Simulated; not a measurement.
# Hg4O4, HSE06: a self-consistent calculation at fixed positions

Program: an electronic-structure code (development build), plane waves with its own PAW datasets. The cell matches entry 9012530 of the Crystallography Open Database, at 1.004 times its volume per atom.

## Input

Lengths are in Å, energies in eV and positions fractional. Keys for the starting density, mixing and convergence are left out.

```yaml
crystal:
  lattice:
    - [6.621152, 0.0, 0.0]
    - [0.0, 5.527689, 0.0]
    - [0.0, 0.0, 3.526295]
  atoms:
    - { symbol: Hg, position: [0.1136, 0.25, 0.2456] }
    - { symbol: Hg, position: [0.3864, 0.75, 0.7456] }
    - { symbol: Hg, position: [0.6136, 0.25, 0.2544] }
    - { symbol: Hg, position: [0.8864, 0.75, 0.7544] }
    - { symbol: O, position: [0.3592, 0.25, 0.5955] }
    - { symbol: O, position: [0.1408, 0.75, 0.0955] }
    - { symbol: O, position: [0.8592, 0.25, 0.9045] }
    - { symbol: O, position: [0.6408, 0.75, 0.4045] }
kpoints:
  mp_grid: { grid: [2, 2, 4], shift: [0, 0, 0] }
magnetization:
  spin_polarized: false
scf:
  occupations: { method: methfessel_paxton, width: 0.0234 }
hamiltonian:
  pseudopotentials: { kind: paw }
  xc: hse06
basis:
  ecutwfc: 420
```

## Result

The hybrid ran on the mesh above. Its free energy and density were then corrected to a 3×3×5 mesh, by adding the change that a PBE run showed between the two meshes.

- Free energy: -57527.4831 eV per cell, -7190.9354 eV per atom (its zero depends on the PAW datasets)
- Valence electrons: 104
- k-points at the start of the run: 12
- Spin: not polarised

Electrons near each atom are the smooth valence density's integral over a sphere (radii in Å: Hg 1.40, O 0.95). The spheres may overlap, only waves up to 11 Å⁻¹ are summed, and the values aren't ionic charges.

| Atom | Electrons |
|---|---|
| Hg 1 | 18.63 |
| Hg 2 | 18.63 |
| Hg 3 | 18.63 |
| Hg 4 | 18.63 |
| O 5 | 5.61 |
| O 6 | 5.61 |
| O 7 | 5.61 |
| O 8 | 5.61 |

Long-wave Fourier components of the smooth valence density, as its integral over the cell times exp(-iG·r), in electrons:

| h k l | d, Å | Re | Im |
|---|---|---|---|
| 2 0 0 | 3.311 | 3.91 | 0.00 |
| 1 0 1 | 3.112 | 10.6 | 0.00 |
| 1 0 -1 | 3.112 | 10.6 | 0.00 |
| 0 1 1 | 2.973 | -39.4 | 0.00 |
| 0 1 -1 | 2.973 | 39.4 | 0.00 |
| 2 1 0 | 2.840 | -30.2 | 0.00 |
| 2 -1 0 | 2.840 | 30.2 | 0.00 |
| 0 2 0 | 2.764 | -63.0 | 0.00 |
| 1 1 1 | 2.712 | 9.69 | 0.00 |
| 1 1 -1 | 2.712 | 9.69 | 0.00 |
| 1 -1 1 | 2.712 | -9.69 | 0.00 |
| 1 -1 -1 | 2.712 | -9.69 | 0.00 |
| 2 0 1 | 2.414 | -48.6 | 0.00 |
| 2 0 -1 | 2.414 | 48.6 | 0.00 |

This state isn't known to be the ground state.
